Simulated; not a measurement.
# GaAs, PBE: a self-consistent calculation at fixed positions

Program: an electronic-structure code (development build), plane waves with its own PAW datasets. The cell matches entry 9008845 of the Crystallography Open Database, at 1.012 times its volume per atom.

## Input

Lengths are in Å, energies in eV and positions fractional. Keys for the starting density, mixing and convergence are left out.

```yaml
crystal:
  lattice:
    - [0.0, 2.837605, 2.837605]
    - [2.837605, 0.0, 2.837605]
    - [2.837605, 2.837605, 0.0]
  atoms:
    - { symbol: Ga, position: [0.0, 0.0, 0.0] }
    - { symbol: As, position: [0.25, 0.25, 0.25] }
kpoints:
  mp_grid: { grid: [6, 6, 6], shift: [0.0, 0.0, 0.0] }
magnetization:
  spin_polarized: false
scf:
  occupations: { method: fermi_dirac }
  lower_state_search: "off"
hamiltonian:
  pseudopotentials: { kind: paw }
  xc: pbe
basis:
  ecutwfc: 420
```

## Result

- Free energy: -8639.8235 eV per cell, -4319.9118 eV per atom (its zero depends on the PAW datasets)
- Energy extrapolated to zero smearing: -8639.8229 eV per cell
- Valence electrons: 28
- k-points at the start of the run: 16
- Spin: not polarised

Electrons near each atom are the smooth valence density's integral over a sphere (radii in Å: Ga 1.40, As 1.40). The spheres may overlap, only waves up to 11 Å⁻¹ are summed, and the values aren't ionic charges.

| Atom | Electrons |
|---|---|
| Ga 1 | 12.07 |
| As 2 | 14.22 |

Long-wave Fourier components of the smooth valence density, as its integral over the cell times exp(-iG·r), in electrons:

| h k l | d, Å | Re | Im |
|---|---|---|---|
| 0 0 1 | 3.277 | 9.49 | -10.7 |
| 0 1 0 | 3.277 | 9.49 | -10.7 |
| 1 0 0 | 3.277 | 9.49 | -10.7 |
| 1 1 1 | 3.277 | 9.49 | 10.7 |
| 0 1 1 | 2.838 | -0.91 | 0.00 |
| 1 0 1 | 2.838 | -0.91 | 0.00 |
| 1 1 0 | 2.838 | -0.91 | 0.00 |
| 1 2 1 | 2.006 | 14.1 | 0.00 |
| 2 1 1 | 2.006 | 14.1 | 0.00 |
| 0 1 -1 | 2.006 | 14.1 | 0.00 |
| 1 0 -1 | 2.006 | 14.1 | 0.00 |
| 1 1 2 | 2.006 | 14.1 | 0.00 |
| 1 -1 0 | 2.006 | 14.1 | 0.00 |
| 0 1 2 | 1.711 | 6.04 | 5.95 |

This state isn't known to be the ground state.
